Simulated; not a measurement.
# Mn2Sb2Se4Cl2, PBE: a self-consistent calculation at fixed positions

Program: an electronic-structure code (development build), plane waves with its own PAW datasets. The cell is a known structure type with other elements put in, then strained and with its atoms displaced. It was generated, and needn't be a real material.

## Input

Lengths are in Å, energies in eV and positions fractional. Keys for the starting density, mixing and convergence are left out.

```yaml
crystal:
  lattice:
    - [-0.000751, 4.055357, 0.050773]
    - [6.173474, -2.028915, 0.015036]
    - [0.101862, -0.12639, -9.8826]
  atoms:
    - { symbol: Mn, position: [0.952509, 0.941311, 0.493799], spin: 4.5 }
    - { symbol: Sb, position: [0.267319, 0.61517, 0.797958], spin: 0.0 }
    - { symbol: Sb, position: [0.73552, 0.380681, 0.224543], spin: 0.0 }
    - { symbol: Se, position: [0.940578, 0.867243, 0.771863], spin: 0.0 }
    - { symbol: Se, position: [0.102233, 0.160195, 0.239618], spin: 0.0 }
    - { symbol: Cl, position: [0.408029, 0.745155, 0.451368], spin: 0.0 }
    - { symbol: Cl, position: [0.640702, 0.286691, 0.560211], spin: 0.0 }
    - { symbol: Se, position: [0.353555, 0.722167, 0.050739], spin: 0.0 }
    - { symbol: Se, position: [0.577376, 0.315378, 0.933153], spin: 0.0 }
    - { symbol: Mn, position: [0.995251, 0.03174, 0.998952], spin: -4.5 }
kpoints:
  mp_grid: { grid: [5, 3, 2], shift: [0.0, 0.0, 0.0] }
magnetization:
  spin_polarized: true
  magnetic_field: 7.4
scf:
  occupations: { method: fermi_dirac }
hamiltonian:
  pseudopotentials: { kind: paw }
  xc: pbe
basis:
  ecutwfc: 420
```

## Result

- Free energy: -44804.6456 eV per cell, -4480.4646 eV per atom (its zero depends on the PAW datasets)
- Energy extrapolated to zero smearing: -44804.6141 eV per cell
- Valence electrons: 138
- k-points at the start of the run: 16
- Spin: collinear
- Total spin moment of the cell: about 0.3 μB

Electrons near each atom are the smooth valence density's integral over a sphere (radii in Å: Mn 1.40, Sb 1.40, Se 1.40, Cl 1.28). The spheres may overlap, only waves up to 11 Å⁻¹ are summed, and the values aren't ionic charges. The spin moments are the program's own, from other spheres that don't overlap.

| Atom | Electrons | Spin moment, μB |
|---|---|---|
| Mn 1 | 13.88 | 4.03 |
| Sb 2 | 13.08 | -0.02 |
| Sb 3 | 13.07 | -0.01 |
| Se 4 | 15.23 | 0.01 |
| Se 5 | 15.31 | 0.01 |
| Cl 6 | 6.28 | 0.07 |
| Cl 7 | 6.13 | 0.04 |
| Se 8 | 14.98 | -0.01 |
| Se 9 | 14.95 | -0.01 |
| Mn 10 | 14.06 | -3.94 |

Long-wave Fourier components of the smooth valence density, as its integral over the cell times exp(-iG·r), in electrons:

| h k l | d, Å | Re | Im |
|---|---|---|---|
| 0 0 1 | 9.881 | 25.7 | 0.92 |
| 0 1 0 | 6.173 | 14.2 | 1.48 |
| 0 1 1 | 5.244 | -31.8 | -4.66 |
| 0 1 -1 | 5.227 | 16.5 | -3.89 |
| 0 0 2 | 4.940 | 6.40 | 7.37 |
| 0 1 2 | 3.864 | 15.1 | 5.80 |
| 1 -1 0 | 3.852 | 18.7 | -2.01 |
| 1 0 0 | 3.852 | 16.8 | -2.10 |
| 0 1 -2 | 3.850 | 15.7 | 8.53 |
| 1 -1 -1 | 3.620 | -8.60 | -0.37 |
| 1 0 -1 | 3.617 | -9.04 | -8.15 |
| 1 0 1 | 3.561 | -7.62 | -10.0 |
| 1 -1 1 | 3.559 | -0.70 | 2.62 |
| 0 0 3 | 3.294 | -12.4 | 4.26 |

This state isn't known to be the ground state.
